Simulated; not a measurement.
# S3, a composed functional: a self-consistent calculation at fixed positions

Program: an electronic-structure code (development build), plane waves with its own PAW datasets. The cell is a known structure type with other elements put in, at an estimated volume. It was generated, and needn't be a real material.

## Input

Lengths are in Å, energies in eV and positions fractional. Keys for the starting density, mixing and convergence are left out.

```yaml
crystal:
  lattice:
    - [3.850292, 0.0, 0.0]
    - [-1.925146, 3.334453, 0.0]
    - [0.0, 0.0, 5.121044]
  atoms:
    - { symbol: S, position: [0.269, 0.0, 0.3333] }
    - { symbol: S, position: [0.0, 0.269, 0.66663] }
    - { symbol: S, position: [0.731, 0.731, 0.99997] }
kpoints:
  mp_grid: { grid: [4, 4, 2], shift: [0, 0, 0] }
magnetization:
  spin_polarized: false
scf:
  occupations: { method: fermi_dirac }
hamiltonian:
  pseudopotentials: { kind: paw }
  xc:
    exchange: pbe
    correlation: pbe
    exx: [{ coeff: 0.346, omega: 1.194 }, { coeff: 0.079 }]
basis:
  ecutwfc: 420
```

## Result

The hybrid ran on the mesh above. Its free energy and density were then corrected to a 5×5×4 mesh, by adding the change that a PBE run showed between the two meshes.

- Free energy: -2705.5667 eV per cell, -901.8556 eV per atom (its zero depends on the PAW datasets)
- Valence electrons: 18
- k-points at the start of the run: 8
- Spin: not polarised

Electrons near each atom are the smooth valence density's integral over a sphere (radii in Å: S 1.32). The spheres may overlap, only waves up to 11 Å⁻¹ are summed, and the values aren't ionic charges.

| Atom | Electrons |
|---|---|
| S 1 | 4.93 |
| S 2 | 4.93 |
| S 3 | 4.92 |

Long-wave Fourier components of the smooth valence density, as its integral over the cell times exp(-iG·r), in electrons:

| h k l | d, Å | Re | Im |
|---|---|---|---|
| 0 1 0 | 3.334 | 2.18 | 0.00 |
| 1 0 0 | 3.334 | 2.18 | 0.00 |
| 1 -1 0 | 3.334 | 2.18 | 0.00 |
| 0 1 1 | 2.794 | 0.63 | 1.09 |
| 0 1 -1 | 2.794 | -3.07 | 5.32 |
| 1 0 1 | 2.794 | -3.07 | 5.32 |
| 1 0 -1 | 2.794 | 0.63 | 1.09 |
| 1 -1 1 | 2.794 | -1.26 | 0.00 |
| 1 -1 -1 | 2.794 | 6.15 | 0.00 |
| 0 1 2 | 2.031 | -1.21 | 2.09 |
| 0 1 -2 | 2.031 | 0.34 | 0.59 |
| 1 0 2 | 2.031 | 0.34 | 0.59 |
| 1 0 -2 | 2.031 | -1.21 | 2.09 |
| 1 -1 2 | 2.031 | 2.42 | 0.00 |

This state isn't known to be the ground state.
